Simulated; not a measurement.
# Cr4Hf2, r2SCAN +U: a self-consistent calculation at fixed positions

Program: an electronic-structure code (development build), plane waves with its own PAW datasets. The cell is a known structure type with other elements put in, then strained and with its atoms displaced. It was generated, and needn't be a real material.

## Input

Lengths are in Å, energies in eV and positions fractional. Keys for the starting density, mixing and convergence are left out.

```yaml
crystal:
  lattice:
    - [0.140935, 3.743278, 3.63569]
    - [3.706541, -0.009514, 3.786139]
    - [3.507666, 3.694853, 0.18936]
  atoms:
    - { symbol: Cr, position: [0.629006, 0.629032, 0.586777] }
    - { symbol: Cr, position: [0.13438, 0.614104, 0.609901] }
    - { symbol: Cr, position: [0.583847, 0.671101, 0.140023] }
    - { symbol: Cr, position: [0.584577, 0.133662, 0.644632] }
    - { symbol: Hf, position: [0.99068, 0.998996, 0.021936] }
    - { symbol: Hf, position: [0.201005, 0.26525, 0.261605] }
kpoints:
  mp_grid: { grid: [5, 4, 5], shift: [0.0, 0.5, 0.0] }
magnetization:
  spin_polarized: false
scf:
  occupations: { method: gaussian, width: 0.0782 }
  lower_state_search: "off"
hamiltonian:
  pseudopotentials: { kind: paw }
  xc: r2scan
  hubbard:
    projectors: all-electron-ortho-atomic
    sites: [{ species: Cr, l: d, u_eff: 3.22 }]
basis:
  ecutwfc: 500
```

## Result

- Free energy: -44979.6733 eV per cell, -7496.6122 eV per atom (its zero depends on the PAW datasets)
- Energy extrapolated to zero smearing: -44979.6665 eV per cell
- Valence electrons: 108
- k-points at the start of the run: 50
- Spin: not polarised

Electrons near each atom are the smooth valence density's integral over a sphere (radii in Å: Cr 1.40, Hf 1.40). The spheres may overlap, only waves up to 11 Å⁻¹ are summed, and the values aren't ionic charges.

| Atom | Electrons |
|---|---|
| Cr 1 | 13.66 |
| Cr 2 | 13.72 |
| Cr 3 | 13.81 |
| Cr 4 | 13.61 |
| Hf 5 | 23.99 |
| Hf 6 | 24.03 |

Eigenvalues of the Hubbard occupation matrices (for one spin):

- Cr 1 3d: 0.32 0.39 0.45 0.67 0.77
- Cr 2 3d: 0.35 0.39 0.44 0.71 0.72
- Cr 3 3d: 0.38 0.41 0.47 0.67 0.68
- Cr 4 3d: 0.32 0.40 0.45 0.68 0.74

Long-wave Fourier components of the smooth valence density, as its integral over the cell times exp(-iG·r), in electrons:

| h k l | d, Å | Re | Im |
|---|---|---|---|
| 0 1 0 | 4.324 | 4.76 | -3.50 |
| 1 1 1 | 4.308 | 0.82 | 4.22 |
| 1 0 0 | 4.080 | 7.21 | -7.40 |
| 0 0 1 | 4.009 | 0.97 | -10.2 |
| 1 0 1 | 3.723 | 2.02 | -5.99 |
| 1 1 0 | 3.604 | -2.69 | -3.03 |
| 0 1 1 | 3.524 | 9.83 | 0.16 |
| 1 2 1 | 2.648 | 31.0 | -3.96 |
| 2 1 1 | 2.605 | 29.4 | 8.66 |
| 1 -1 0 | 2.581 | 29.1 | 9.84 |
| 0 1 -1 | 2.574 | 30.8 | 0.46 |
| 1 1 2 | 2.538 | 31.1 | -2.59 |
| 1 0 -1 | 2.408 | 27.7 | 7.62 |
| 1 -1 1 | 2.251 | 30.0 | -22.4 |

This state isn't known to be the ground state.
